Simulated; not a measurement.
# Ca2Mn2F8O4, r2SCAN: a self-consistent calculation at fixed positions

Program: an electronic-structure code (development build), plane waves with its own PAW datasets. The cell is a known structure type with other elements put in, at an estimated volume. It was generated, and needn't be a real material.

## Input

Lengths are in Å, energies in eV and positions fractional. Keys for the starting density, mixing and convergence are left out.

```yaml
crystal:
  lattice:
    - [4.86125, 0.0, 0.0]
    - [-2.299716, 6.294492, 0.0]
    - [-0.581766, -1.622526, 6.646903]
  atoms:
    - { symbol: Ca, position: [0.3562, 0.3876, 0.2225] }
    - { symbol: Ca, position: [0.6438, 0.6124, 0.7775] }
    - { symbol: Mn, position: [0.9945, 0.8281, 0.3384] }
    - { symbol: Mn, position: [0.0055, 0.1719, 0.6616] }
    - { symbol: F, position: [0.2315, 0.6851, 0.2942] }
    - { symbol: F, position: [0.7685, 0.3149, 0.7058] }
    - { symbol: F, position: [0.1998, 0.0205, 0.208] }
    - { symbol: F, position: [0.8002, 0.9795, 0.792] }
    - { symbol: F, position: [0.7342, 0.6746, 0.1146] }
    - { symbol: F, position: [0.2658, 0.3254, 0.8854] }
    - { symbol: F, position: [0.2343, 0.3701, 0.5394] }
    - { symbol: F, position: [0.7657, 0.6299, 0.4606] }
    - { symbol: O, position: [0.7835, 0.2524, 0.1499] }
    - { symbol: O, position: [0.2165, 0.7476, 0.8501] }
    - { symbol: O, position: [0.2202, 0.9948, 0.5884] }
    - { symbol: O, position: [0.7798, 0.0052, 0.4116] }
kpoints:
  mp_grid: { grid: [4, 3, 3], shift: [0.5, 0.0, 0.5] }
magnetization:
  spin_polarized: false
scf:
  occupations: { method: gaussian, width: 0.0484 }
  lower_state_search: "off"
hamiltonian:
  pseudopotentials: { kind: paw }
  xc: r2scan
basis:
  ecutwfc: 500
```

## Result

- Free energy: -20201.9703 eV per cell, -1262.6231 eV per atom (its zero depends on the PAW datasets)
- Energy extrapolated to zero smearing: -20201.9498 eV per cell
- Valence electrons: 130
- k-points at the start of the run: 18
- Spin: not polarised

Electrons near each atom are the smooth valence density's integral over a sphere (radii in Å: Ca 1.40, Mn 1.40, F 0.96, O 0.95). The spheres may overlap, only waves up to 11 Å⁻¹ are summed, and the values aren't ionic charges.

| Atom | Electrons |
|---|---|
| Ca 1 | 8.48 |
| Ca 2 | 8.48 |
| Mn 3 | 16.80 |
| Mn 4 | 16.80 |
| F 5 | 6.76 |
| F 6 | 6.76 |
| F 7 | 6.73 |
| F 8 | 6.73 |
| F 9 | 6.79 |
| F 10 | 6.79 |
| F 11 | 6.79 |
| F 12 | 6.79 |
| O 13 | 5.25 |
| O 14 | 5.25 |
| O 15 | 5.53 |
| O 16 | 5.53 |

Long-wave Fourier components of the smooth valence density, as its integral over the cell times exp(-iG·r), in electrons:

| h k l | d, Å | Re | Im |
|---|---|---|---|
| 0 0 1 | 6.647 | -17.3 | 0.00 |
| 0 1 0 | 6.115 | 3.89 | 0.00 |
| 0 1 -1 | 5.150 | -28.4 | 0.00 |
| 1 0 0 | 4.504 | 24.9 | 0.00 |
| 1 -1 0 | 4.502 | 31.0 | 0.00 |
| 1 0 -1 | 4.050 | -7.15 | 0.00 |
| 0 1 1 | 4.047 | 11.1 | 0.00 |
| 1 -1 1 | 3.747 | -25.2 | 0.00 |
| 1 -1 -1 | 3.709 | 14.0 | 0.00 |
| 1 0 1 | 3.474 | -22.5 | 0.00 |
| 0 0 2 | 3.324 | -27.6 | 0.00 |
| 0 1 -2 | 3.263 | 22.9 | 0.00 |
| 1 1 0 | 3.120 | 12.9 | 0.00 |
| 1 1 -1 | 3.120 | -21.2 | 0.00 |

This state isn't known to be the ground state.
